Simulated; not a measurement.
# F12Cd2Ti2Zn, r2SCAN: a self-consistent calculation at fixed positions

Program: an electronic-structure code (development build), plane waves with its own PAW datasets. The cell is a crystal's, with a point defect. It was generated, and needn't be a real material.

## Input

Lengths are in Å, energies in eV and positions fractional. Keys for the starting density, mixing and convergence are left out.

```yaml
crystal:
  lattice:
    - [8.109459, 4.772217, 0.087179]
    - [-2.695137, 1.665689, 4.89923]
    - [2.722924, -4.806462, -0.046608]
  atoms:
    - { symbol: F, position: [0.193162, 0.207304, 0.240806] }
    - { symbol: F, position: [0.687678, 0.215741, 0.732264] }
    - { symbol: F, position: [0.029022, 0.177613, 0.786603] }
    - { symbol: F, position: [0.531437, 0.222789, 0.311182] }
    - { symbol: F, position: [0.396672, 0.231071, 0.789387] }
    - { symbol: F, position: [0.905925, 0.234988, 0.294787] }
    - { symbol: F, position: [0.305916, 0.784108, 0.269665] }
    - { symbol: F, position: [0.796536, 0.804886, 0.753401] }
    - { symbol: F, position: [0.478775, 0.796217, 0.711772] }
    - { symbol: F, position: [0.965282, 0.790543, 0.20561] }
    - { symbol: F, position: [0.10174, 0.767993, 0.697877] }
    - { symbol: F, position: [0.596076, 0.780993, 0.222707] }
    - { symbol: Cd, position: [0.01233, 0.029339, 0.004662] }
    - { symbol: Cd, position: [0.50991, 0.021795, 0.491297] }
    - { symbol: Ti, position: [0.25902, 0.497783, 0.760725], spin: 1.0 }
    - { symbol: Ti, position: [0.739281, 0.497113, 0.232709], spin: 1.0 }
    - { symbol: Zn, position: [0.103684, 0.601261, 0.299949] }
kpoints:
  mp_grid: { grid: [2, 4, 4], shift: [0.5, 0.5, 0.5] }
magnetization:
  spin_polarized: true
scf:
  occupations: { method: fermi_dirac }
hamiltonian:
  pseudopotentials: { kind: paw }
  xc: r2scan
basis:
  ecutwfc: 500
```

## Result

- Free energy: -34585.1683 eV per cell, -2034.4217 eV per atom (its zero depends on the PAW datasets)
- Energy extrapolated to zero smearing: -34585.1057 eV per cell
- Valence electrons: 160
- k-points at the start of the run: 16
- Spin: collinear
- Total spin moment of the cell: about 2.0 μB

Electrons near each atom are the smooth valence density's integral over a sphere (radii in Å: F 0.96, Cd 1.40, Ti 1.40, Zn 1.40). The spheres may overlap, only waves up to 11 Å⁻¹ are summed, and the values aren't ionic charges. The spin moments are the program's own, from other spheres that don't overlap.

| Atom | Electrons | Spin moment, μB |
|---|---|---|
| F 1 | 6.78 | -0.01 |
| F 2 | 6.77 | -0.07 |
| F 3 | 6.82 | -0.02 |
| F 4 | 6.77 | -0.06 |
| F 5 | 6.69 | -0.08 |
| F 6 | 6.72 | -0.01 |
| F 7 | 6.75 | -0.01 |
| F 8 | 6.65 | -0.05 |
| F 9 | 6.64 | -0.09 |
| F 10 | 6.71 | 0.00 |
| F 11 | 6.76 | 0.00 |
| F 12 | 6.76 | -0.07 |
| Cd 13 | 20.05 | -0.03 |
| Cd 14 | 20.01 | -0.15 |
| Ti 15 | 10.08 | 1.18 |
| Ti 16 | 9.95 | 0.98 |
| Zn 17 | 11.18 | 0.00 |

Long-wave Fourier components of the smooth valence density, as its integral over the cell times exp(-iG·r), in electrons:

| h k l | d, Å | Re | Im |
|---|---|---|---|
| 1 0 0 | 9.005 | 6.84 | -6.78 |
| 1 -1 0 | 4.938 | -7.30 | 1.28 |
| 0 1 0 | 4.889 | 24.1 | 0.24 |
| 0 1 -1 | 4.843 | -4.53 | -10.6 |
| 0 0 1 | 4.775 | -4.31 | -10.4 |
| 1 0 -1 | 4.528 | 25.5 | 7.26 |
| 1 -1 1 | 4.508 | 28.5 | 13.8 |
| 2 0 0 | 4.503 | 29.8 | -15.4 |
| 1 1 -1 | 4.059 | 42.2 | -13.8 |
| 1 0 1 | 3.965 | 37.0 | -7.90 |
| 2 -1 0 | 3.927 | 43.2 | 5.95 |
| 1 1 0 | 3.854 | -1.01 | 8.42 |
| 2 0 -1 | 3.572 | 6.62 | 7.54 |
| 2 -1 1 | 3.526 | 11.2 | 2.38 |

This state isn't known to be the ground state.
